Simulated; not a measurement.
# Hg4Cl4, r2SCAN: a self-consistent calculation at fixed positions

Program: an electronic-structure code (development build), plane waves with its own PAW datasets. The cell is strained, with displaced atoms. It was generated, and needn't be a real material.

## Input

Lengths are in Å, energies in eV and positions fractional. Keys for the starting density, mixing and convergence are left out.

```yaml
crystal:
  lattice:
    - [-2.235836, 7.272632, 5.591245]
    - [4.489763, -0.059023, 0.080103]
    - [2.11779, 2.318299, -5.509283]
  atoms:
    - { symbol: Hg, position: [0.043158, 0.157637, 0.817217] }
    - { symbol: Hg, position: [0.562304, 0.147886, 0.288888] }
    - { symbol: Hg, position: [0.443011, 0.881295, 0.656151] }
    - { symbol: Hg, position: [0.936711, 0.877126, 0.130162] }
    - { symbol: Cl, position: [0.170665, 0.359782, 0.46281] }
    - { symbol: Cl, position: [0.656851, 0.361703, 0.960277] }
    - { symbol: Cl, position: [0.324841, 0.655415, 0.025156] }
    - { symbol: Cl, position: [0.820504, 0.697644, 0.535483] }
kpoints:
  mp_grid: { grid: [2, 4, 3], shift: [0.5, 0.5, 0.5] }
magnetization:
  spin_polarized: false
scf:
  occupations: { method: fermi_dirac }
  lower_state_search: "off"
hamiltonian:
  pseudopotentials: { kind: paw }
  xc: r2scan
basis:
  ecutwfc: 500
```

## Result

- Free energy: -59649.7336 eV per cell, -7456.2167 eV per atom (its zero depends on the PAW datasets)
- Energy extrapolated to zero smearing: -59649.7336 eV per cell
- Valence electrons: 108
- k-points at the start of the run: 12
- Spin: not polarised

Electrons near each atom are the smooth valence density's integral over a sphere (radii in Å: Hg 1.40, Cl 1.28). The spheres may overlap, only waves up to 11 Å⁻¹ are summed, and the values aren't ionic charges.

| Atom | Electrons |
|---|---|
| Hg 1 | 18.54 |
| Hg 2 | 18.50 |
| Hg 3 | 18.42 |
| Hg 4 | 18.54 |
| Cl 5 | 6.12 |
| Cl 6 | 6.21 |
| Cl 7 | 6.13 |
| Cl 8 | 6.12 |

Long-wave Fourier components of the smooth valence density, as the integral over the cell of the density times exp(-iG·r), in electrons:

| h k l | d, Å | Re | Im |
|---|---|---|---|
| 1 0 0 | 8.864 | -0.22 | 2.56 |
| 0 0 1 | 5.818 | 5.07 | 1.22 |
| 1 0 -1 | 5.566 | 3.69 | -1.33 |
| 2 0 0 | 4.432 | 36.6 | 1.49 |
| 1 0 1 | 4.374 | 33.1 | 8.17 |
| 0 1 0 | 4.214 | 29.5 | -2.81 |
| 1 -1 -1 | 4.111 | 38.7 | -3.83 |
| 2 0 -1 | 4.067 | 8.24 | -1.95 |
| 1 -1 0 | 4.055 | 0.02 | 3.14 |
| 0 1 1 | 3.933 | -0.16 | -1.04 |
| 1 1 0 | 3.598 | 0.04 | 1.99 |
| 2 -1 -1 | 3.555 | 7.17 | 2.18 |
| 2 -1 0 | 3.319 | 67.9 | 10.9 |
| 1 1 1 | 3.234 | 67.2 | 4.01 |

This state isn't known to be the ground state.
